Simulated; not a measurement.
# ErP, PBE +U: a self-consistent calculation at fixed positions

Program: an electronic-structure code (development build), plane waves with its own PAW datasets. The cell is a known structure type with other elements put in, at an estimated volume. It was generated, and needn't be a real material.

## Input

Lengths are in Å, energies in eV and positions fractional. Keys for the starting density, mixing and convergence are left out.

```yaml
crystal:
  lattice:
    - [0.0, 2.72606522, 2.72606522]
    - [2.72606522, 0.0, 2.72606522]
    - [2.72606522, 2.72606522, 0.0]
  atoms:
    - { symbol: Er, position: [0.0, 0.0, 0.0], spin: 3.0 }
    - { symbol: P, position: [0.5, 0.5, 0.5] }
kpoints:
  mp_grid: { grid: [6, 6, 6], shift: [0.0, 0.0, 0.0] }
magnetization:
  spin_polarized: true
scf:
  occupations: { method: gaussian, width: 0.0186 }
hamiltonian:
  pseudopotentials: { kind: paw }
  xc: pbe
  hubbard:
    sites: [{ species: Er, l: f, u_eff: 3.69 }]
    projectors: all-electron-ortho-atomic
basis:
  ecutwfc: 420
```

## Result

- Free energy: -12845.3406 eV per cell, -6422.6703 eV per atom (its zero depends on the PAW datasets)
- Energy extrapolated to zero smearing: -12845.3404 eV per cell
- Valence electrons: 27
- k-points at the start of the run: 112 (the crystal's symmetry wasn't imposed)
- Spin: collinear
- Total spin moment of the cell: about 3.0 μB

Electrons near each atom are the smooth valence density's integral over a sphere (radii in Å: Er 1.40, P 1.39). The spheres may overlap, only waves up to 11 Å⁻¹ are summed, and the values aren't ionic charges. The spin moments are the program's own, from other spheres that don't overlap.

| Atom | Electrons | Spin moment, μB |
|---|---|---|
| Er 1 | 19.98 | 2.97 |
| P 2 | 4.78 | -0.03 |

Eigenvalues of the Hubbard occupation matrices (spin up; spin down):

- Er 1 4f: 1.00 1.00 1.00 1.00 1.00 1.00 1.00; 0.01 0.02 0.03 1.00 1.00 1.00 1.00

Long-wave Fourier components of the smooth valence density, as its integral over the cell times exp(-iG·r), in electrons:

| h k l | d, Å | Re | Im |
|---|---|---|---|
| 0 0 1 | 3.148 | 12.8 | 0.00 |
| 0 1 0 | 3.148 | 12.8 | 0.00 |
| 1 0 0 | 3.148 | 12.8 | 0.00 |
| 1 1 1 | 3.148 | 12.8 | 0.00 |
| 0 1 1 | 2.726 | 14.9 | 0.00 |
| 1 0 1 | 2.726 | 14.9 | 0.00 |
| 1 1 0 | 2.726 | 14.9 | 0.00 |
| 0 1 -1 | 1.928 | 9.84 | 0.00 |
| 1 0 -1 | 1.928 | 9.84 | 0.00 |
| 1 1 2 | 1.928 | 9.84 | 0.00 |
| 1 2 1 | 1.928 | 9.84 | 0.00 |
| 1 -1 0 | 1.928 | 9.84 | 0.00 |
| 2 1 1 | 1.928 | 9.84 | 0.00 |
| 1 1 -1 | 1.644 | 7.87 | 0.00 |

This state isn't known to be the ground state. An open f shell has many self-consistent states, and a run often ends in a higher one.
